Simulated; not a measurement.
# Se4Al2Zn, r2SCAN: a self-consistent calculation at fixed positions

Program: an electronic-structure code (development build), plane waves with its own PAW datasets. The cell is a known structure type with other elements put in, at an estimated volume. It was generated, and needn't be a real material.

## Input

Lengths are in Å, energies in eV and positions fractional. Keys for the starting density, mixing and convergence are left out.

```yaml
crystal:
  lattice:
    - [0.0, 5.664785, 0.0]
    - [5.664785, 0.0, 0.0]
    - [2.832393, 2.832393, -5.263607]
  atoms:
    - { symbol: Se, position: [0.405, 0.405, 0.73] }
    - { symbol: Se, position: [0.595, 0.135, 0.27] }
    - { symbol: Se, position: [0.865, 0.865, 0.73] }
    - { symbol: Se, position: [0.135, 0.595, 0.27] }
    - { symbol: Al, position: [0.75, 0.25, 0.5] }
    - { symbol: Al, position: [0.5, 0.5, 0.0] }
    - { symbol: Zn, position: [0.0, 0.0, 0.0] }
kpoints:
  mp_grid: { grid: [4, 4, 4], shift: [0.0, 0.0, 0.5] }
magnetization:
  spin_polarized: false
scf:
  occupations: { method: cold, width: 0.0237 }
  lower_state_search: "off"
hamiltonian:
  pseudopotentials: { kind: paw }
  xc: r2scan
total_charge: 1
basis:
  ecutwfc: 500
```

## Result

- Free energy: -26330.6278 eV per cell, -3761.5183 eV per atom (its zero depends on the PAW datasets)
- Energy extrapolated to zero smearing: -26330.6276 eV per cell
- Valence electrons: 81
- k-points at the start of the run: 12
- Spin: not polarised

Electrons near each atom are the smooth valence density's integral over a sphere (radii in Å: Se 1.40, Al 1.40, Zn 1.40). The spheres may overlap, only waves up to 11 Å⁻¹ are summed, and the values aren't ionic charges.

| Atom | Electrons |
|---|---|
| Se 1 | 15.10 |
| Se 2 | 15.10 |
| Se 3 | 15.10 |
| Se 4 | 15.10 |
| Al 5 | 2.31 |
| Al 6 | 2.40 |
| Zn 7 | 10.97 |

Long-wave Fourier components of the smooth valence density, as its integral over the cell times exp(-iG·r), in electrons:

| h k l | d, Å | Re | Im |
|---|---|---|---|
| 0 0 1 | 5.264 | 3.39 | 0.00 |
| 0 1 0 | 4.988 | 4.16 | -1.49 |
| 0 1 1 | 4.988 | 4.16 | 1.49 |
| 1 0 0 | 4.988 | 4.16 | 1.49 |
| 1 0 1 | 4.988 | 4.16 | -1.49 |
| 1 1 1 | 4.006 | 10.2 | 0.00 |
| 1 -1 0 | 4.006 | 10.2 | 0.00 |
| 1 1 2 | 3.188 | 9.70 | -44.3 |
| 1 -1 1 | 3.188 | 9.70 | 44.3 |
| 1 -1 -1 | 3.188 | 9.70 | -44.3 |
| 1 1 0 | 3.188 | 9.70 | 44.3 |
| 0 1 2 | 2.983 | 12.5 | -0.35 |
| 0 1 -1 | 2.983 | 12.5 | 0.35 |
| 1 0 2 | 2.983 | 12.5 | 0.35 |

This state isn't known to be the ground state.
